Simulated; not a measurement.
# TbIn3, PBE: a self-consistent calculation at fixed positions

Program: an electronic-structure code (development build), plane waves with its own PAW datasets. The cell is a known structure type with other elements put in, then strained and with its atoms displaced. It was generated, and needn't be a real material.

## Input

Lengths are in Å, energies in eV and positions fractional. Keys for the starting density, mixing and convergence are left out.

```yaml
crystal:
  lattice:
    - [4.730446, 0.006638, -0.001945]
    - [0.006638, 4.750834, -0.010084]
    - [-0.001945, -0.010084, 4.746831]
  atoms:
    - { symbol: Tb, position: [0.96898, 0.058015, 0.97644], spin: -5.0 }
    - { symbol: In, position: [0.916531, 0.524084, 0.506811], spin: 0.6 }
    - { symbol: In, position: [0.503731, 0.117482, 0.452401], spin: 0.6 }
    - { symbol: In, position: [0.475232, 0.408688, 0.928264], spin: 0.6 }
kpoints:
  mp_grid: { grid: [4, 4, 4], shift: [0.5, 0.0, 0.0] }
magnetization:
  spin_polarized: true
scf:
  occupations: { method: gaussian, width: 0.1151 }
  lower_state_search: "off"
hamiltonian:
  pseudopotentials: { kind: paw }
  xc: pbe
basis:
  ecutwfc: 420
```

## Result

- Free energy: -26737.2695 eV per cell, -6684.3174 eV per atom (its zero depends on the PAW datasets)
- Valence electrons: 58
- Spin: collinear
- Total spin moment of the cell: about -5.8 μB

Electrons near each atom are the smooth valence density's integral over a sphere (radii in Å: Tb 1.40, In 1.40). The spheres may overlap, only waves up to 11 Å⁻¹ are summed, and the values aren't ionic charges. The spin moments are the program's own, from other spheres that don't overlap.

| Atom | Electrons | Spin moment, μB |
|---|---|---|
| Tb 1 | 16.79 | -5.75 |
| In 2 | 11.49 | 0.01 |
| In 3 | 11.60 | 0.01 |
| In 4 | 11.65 | 0.01 |

Long-wave Fourier components of the smooth valence density, as its integral over the cell times exp(-iG·r), in electrons:

| h k l | d, Å | Re | Im |
|---|---|---|---|
| 0 1 0 | 4.751 | 2.96 | -16.2 |
| 0 0 1 | 4.747 | 4.14 | 4.08 |
| 1 0 0 | 4.730 | 3.34 | 6.65 |
| 0 1 -1 | 3.365 | 6.58 | -0.98 |
| 1 1 0 | 3.357 | 4.72 | 6.09 |
| 1 0 -1 | 3.352 | 5.36 | -4.08 |
| 0 1 1 | 3.351 | 8.45 | -7.90 |
| 1 0 1 | 3.349 | 5.52 | -2.09 |
| 1 -1 0 | 3.347 | 5.33 | -7.29 |
| 1 1 -1 | 2.745 | 26.5 | -4.68 |
| 1 -1 1 | 2.739 | 24.2 | 17.1 |
| 1 1 1 | 2.736 | 26.0 | 5.29 |
| 1 -1 -1 | 2.732 | 25.7 | 6.33 |
| 0 2 0 | 2.375 | 15.5 | -8.52 |

This state isn't known to be the ground state. An open f shell has many self-consistent states, and a run often ends in a higher one.
